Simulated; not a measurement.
# O6B2Sc2, a composed functional: a self-consistent calculation at fixed positions

Program: an electronic-structure code (development build), plane waves with its own PAW datasets. The cell matches entry 2018876 of the Crystallography Open Database, at 1.041 times its volume per atom.

## Input

Lengths are in Å, energies in eV and positions fractional. Keys for the starting density, mixing and convergence are left out.

```yaml
crystal:
  lattice:
    - [4.812699, 0.0, 0.0]
    - [-2.40635, 4.167921, 0.0]
    - [-2.40635, 1.389307, 5.156653]
  atoms:
    - { symbol: O, position: [0.96038, 0.75, 0.75] }
    - { symbol: O, position: [0.25, 0.46038, 0.75] }
    - { symbol: O, position: [0.53962, 0.03962, 0.75] }
    - { symbol: O, position: [0.03962, 0.25, 0.25] }
    - { symbol: O, position: [0.75, 0.53962, 0.25] }
    - { symbol: O, position: [0.46038, 0.96038, 0.25] }
    - { symbol: B, position: [0.25, 0.75, 0.75] }
    - { symbol: B, position: [0.75, 0.25, 0.25] }
    - { symbol: Sc, position: [0.0, 0.0, 0.0] }
    - { symbol: Sc, position: [0.5, 0.5, 0.5] }
kpoints:
  mp_grid: { grid: [5, 5, 4], shift: [0.0, 0.0, 0.5] }
magnetization:
  spin_polarized: false
scf:
  occupations: { method: fermi_dirac, width: 0.0647 }
  lower_state_search: "off"
hamiltonian:
  pseudopotentials: { kind: paw }
  xc: { exchange: { rpw86: 0.27, b88: 0.73 }, correlation: pbesol }
basis:
  ecutwfc: 420
```

## Result

- Free energy: -8054.9262 eV per cell, -805.4926 eV per atom (its zero depends on the PAW datasets)
- Energy extrapolated to zero smearing: -8054.9262 eV per cell
- Valence electrons: 64
- k-points at the start of the run: 30
- Spin: not polarised

Electrons near each atom are the smooth valence density's integral over a sphere (radii in Å: O 0.95, B 1.15, Sc 1.40). The spheres may overlap, only waves up to 11 Å⁻¹ are summed, and the values aren't ionic charges.

| Atom | Electrons |
|---|---|
| O 1 | 5.89 |
| O 2 | 5.89 |
| O 3 | 5.89 |
| O 4 | 5.89 |
| O 5 | 5.89 |
| O 6 | 5.89 |
| B 7 | 5.10 |
| B 8 | 5.10 |
| Sc 9 | 9.77 |
| Sc 10 | 9.77 |

Long-wave Fourier components of the smooth valence density, as its integral over the cell times exp(-iG·r), in electrons:

| h k l | d, Å | Re | Im |
|---|---|---|---|
| 0 1 1 | 3.669 | 6.32 | 0.00 |
| 1 0 -1 | 3.669 | 6.32 | 0.00 |
| 1 -1 0 | 3.669 | 6.32 | 0.00 |
| 0 1 -1 | 2.835 | 18.4 | 0.00 |
| 1 -1 -2 | 2.835 | 18.4 | 0.00 |
| 1 0 1 | 2.835 | 18.4 | 0.00 |
| 0 0 2 | 2.578 | -15.4 | 0.00 |
| 1 1 0 | 2.406 | 1.22 | 0.00 |
| 1 -2 -1 | 2.406 | 1.22 | 0.00 |
| 2 -1 -1 | 2.406 | 1.22 | 0.00 |
| 1 -2 0 | 2.181 | -16.6 | 0.00 |
| 1 1 1 | 2.181 | -16.6 | 0.00 |
| 1 1 -1 | 2.181 | 16.6 | 0.00 |
| 1 -2 -2 | 2.181 | 16.6 | 0.00 |

This state isn't known to be the ground state.
